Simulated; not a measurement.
# Mn2SeSi2, r2SCAN: a self-consistent calculation at fixed positions

Program: an electronic-structure code (development build), plane waves with its own PAW datasets. The cell is a known structure type with other elements put in, then strained and with its atoms displaced. It was generated, and needn't be a real material.

## Input

Lengths are in Å, energies in eV and positions fractional. Keys for the starting density, mixing and convergence are left out.

```yaml
crystal:
  lattice:
    - [0.021436, 3.917924, -0.006689]
    - [3.831729, 0.021436, 0.04308]
    - [1.869158, 1.978596, -5.057671]
  atoms:
    - { symbol: Mn, position: [0.66654, 0.297432, 0.526934] }
    - { symbol: Mn, position: [0.235783, 0.790047, 0.530496] }
    - { symbol: Se, position: [0.005463, 0.040068, 0.04229] }
    - { symbol: Si, position: [0.376878, 0.394462, 0.295497] }
    - { symbol: Si, position: [0.635981, 0.653351, 0.745673] }
kpoints:
  mp_grid: { grid: [5, 5, 4], shift: [0.0, 0.5, 0.0] }
magnetization:
  spin_polarized: false
scf:
  occupations: { method: fermi_dirac }
  lower_state_search: "off"
hamiltonian:
  pseudopotentials: { kind: paw }
  xc: r2scan
basis:
  ecutwfc: 500
```

## Result

- Free energy: -14559.6240 eV per cell, -2911.9248 eV per atom (its zero depends on the PAW datasets)
- Energy extrapolated to zero smearing: -14559.5160 eV per cell
- Valence electrons: 54
- k-points at the start of the run: 51
- Spin: not polarised

Electrons near each atom are the smooth valence density's integral over a sphere (radii in Å: Mn 1.40, Se 1.40, Si 1.40). The spheres may overlap, only waves up to 11 Å⁻¹ are summed, and the values aren't ionic charges.

| Atom | Electrons |
|---|---|
| Mn 1 | 15.26 |
| Mn 2 | 15.13 |
| Se 3 | 14.73 |
| Si 4 | 4.08 |
| Si 5 | 3.94 |

Long-wave Fourier components of the smooth valence density, as its integral over the cell times exp(-iG·r), in electrons:

| h k l | d, Å | Re | Im |
|---|---|---|---|
| 0 0 1 | 5.075 | -13.3 | 1.22 |
| 1 0 1 | 3.659 | 14.8 | -2.53 |
| 1 0 0 | 3.650 | 4.94 | -1.81 |
| 0 1 0 | 3.611 | 8.87 | -2.51 |
| 0 1 1 | 3.558 | 8.79 | -5.49 |
| 1 1 1 | 2.754 | -8.91 | -3.03 |
| 1 -1 0 | 2.724 | -4.43 | -8.20 |
| 1 0 2 | 2.565 | 4.83 | -5.41 |
| 0 1 -1 | 2.565 | 11.5 | 0.12 |
| 1 0 -1 | 2.556 | 14.0 | 4.07 |
| 0 0 2 | 2.537 | 24.8 | -11.3 |
| 0 1 2 | 2.508 | 7.72 | -7.14 |
| 1 1 0 | 2.435 | 26.4 | -2.01 |
| 1 -1 1 | 2.419 | 24.8 | 6.36 |

This state isn't known to be the ground state.
